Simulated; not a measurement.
# O8Co2W2, PBE +U: a self-consistent calculation at fixed positions

Program: an electronic-structure code (development build), plane waves with its own PAW datasets. The cell is a known structure type with other elements put in, at an estimated volume. It was generated, and needn't be a real material.

## Input

Lengths are in Å, energies in eV and positions fractional. Keys for the starting density, mixing and convergence are left out.

```yaml
crystal:
  lattice:
    - [4.76264974, 0.0, 0.0]
    - [0.0, 5.69146575, 0.0]
    - [0.07542155, 0.0, 4.91028192]
  atoms:
    - { symbol: O, position: [0.2528, 0.3776, 0.108] }
    - { symbol: O, position: [0.7472, 0.3776, 0.392] }
    - { symbol: O, position: [0.7472, 0.6224, 0.892] }
    - { symbol: O, position: [0.2528, 0.6224, 0.608] }
    - { symbol: O, position: [0.21, 0.0987, 0.5568] }
    - { symbol: O, position: [0.79, 0.0987, 0.9432] }
    - { symbol: O, position: [0.79, 0.9013, 0.4432] }
    - { symbol: O, position: [0.21, 0.9013, 0.0568] }
    - { symbol: Co, position: [0.5, 0.6804, 0.25] }
    - { symbol: Co, position: [0.5, 0.3196, 0.75] }
    - { symbol: W, position: [0.0, 0.1815, 0.25] }
    - { symbol: W, position: [0.0, 0.8185, 0.75] }
kpoints:
  mp_grid: { grid: [4, 3, 4], shift: [0.0, 0.0, 0.0] }
magnetization:
  spin_polarized: true
scf:
  occupations: { method: cold, width: 0.0186 }
hamiltonian:
  pseudopotentials: { kind: paw }
  xc: pbe
  hubbard: { projectors: atomic, sites: [{ species: Co, l: d, u_eff: 5.36 }] }
basis:
  ecutwfc: 420
```

## Result

- Free energy: -35559.1021 eV per cell, -2963.2585 eV per atom (its zero depends on the PAW datasets)
- Energy extrapolated to zero smearing: -35559.1021 eV per cell
- Valence electrons: 110
- k-points at the start of the run: 26 (the crystal's symmetry wasn't imposed)
- Spin: collinear
- Total spin moment of the cell: about 0.0 μB

Electrons near each atom are the smooth valence density's integral over a sphere (radii in Å: O 0.95, Co 1.39, W 1.40). The spheres may overlap, only waves up to 11 Å⁻¹ are summed, and the values aren't ionic charges. The spin moments are the program's own, from other spheres that don't overlap.

| Atom | Electrons | Spin moment, μB |
|---|---|---|
| O 1 | 5.81 | 0.01 |
| O 2 | 5.81 | 0.00 |
| O 3 | 5.81 | 0.00 |
| O 4 | 5.81 | -0.01 |
| O 5 | 5.83 | 0.01 |
| O 6 | 5.83 | 0.01 |
| O 7 | 5.83 | -0.01 |
| O 8 | 5.83 | -0.01 |
| Co 9 | 16.15 | -2.63 |
| Co 10 | 16.15 | 2.63 |
| W 11 | 13.87 | 0.01 |
| W 12 | 13.87 | -0.01 |

Long-wave Fourier components of the smooth valence density, as its integral over the cell times exp(-iG·r), in electrons:

| h k l | d, Å | Re | Im |
|---|---|---|---|
| 0 1 0 | 5.691 | -1.43 | 0.00 |
| 1 0 0 | 4.762 | -3.75 | 0.00 |
| 0 1 1 | 3.718 | 4.07 | 0.02 |
| 0 1 -1 | 3.718 | -4.07 | 0.02 |
| 1 1 0 | 3.652 | 22.7 | 0.02 |
| 1 -1 0 | 3.652 | 22.7 | 0.02 |
| 1 1 1 | 2.947 | -34.1 | -0.01 |
| 1 -1 1 | 2.947 | 34.1 | 0.01 |
| 1 1 -1 | 2.914 | 33.4 | -0.03 |
| 1 -1 -1 | 2.914 | -33.4 | 0.03 |
| 0 2 0 | 2.846 | -18.2 | 0.00 |
| 0 2 1 | 2.462 | -10.8 | 0.03 |
| 0 2 -1 | 2.462 | 10.8 | 0.03 |
| 0 0 2 | 2.455 | -18.4 | -0.01 |

This state isn't known to be the ground state.
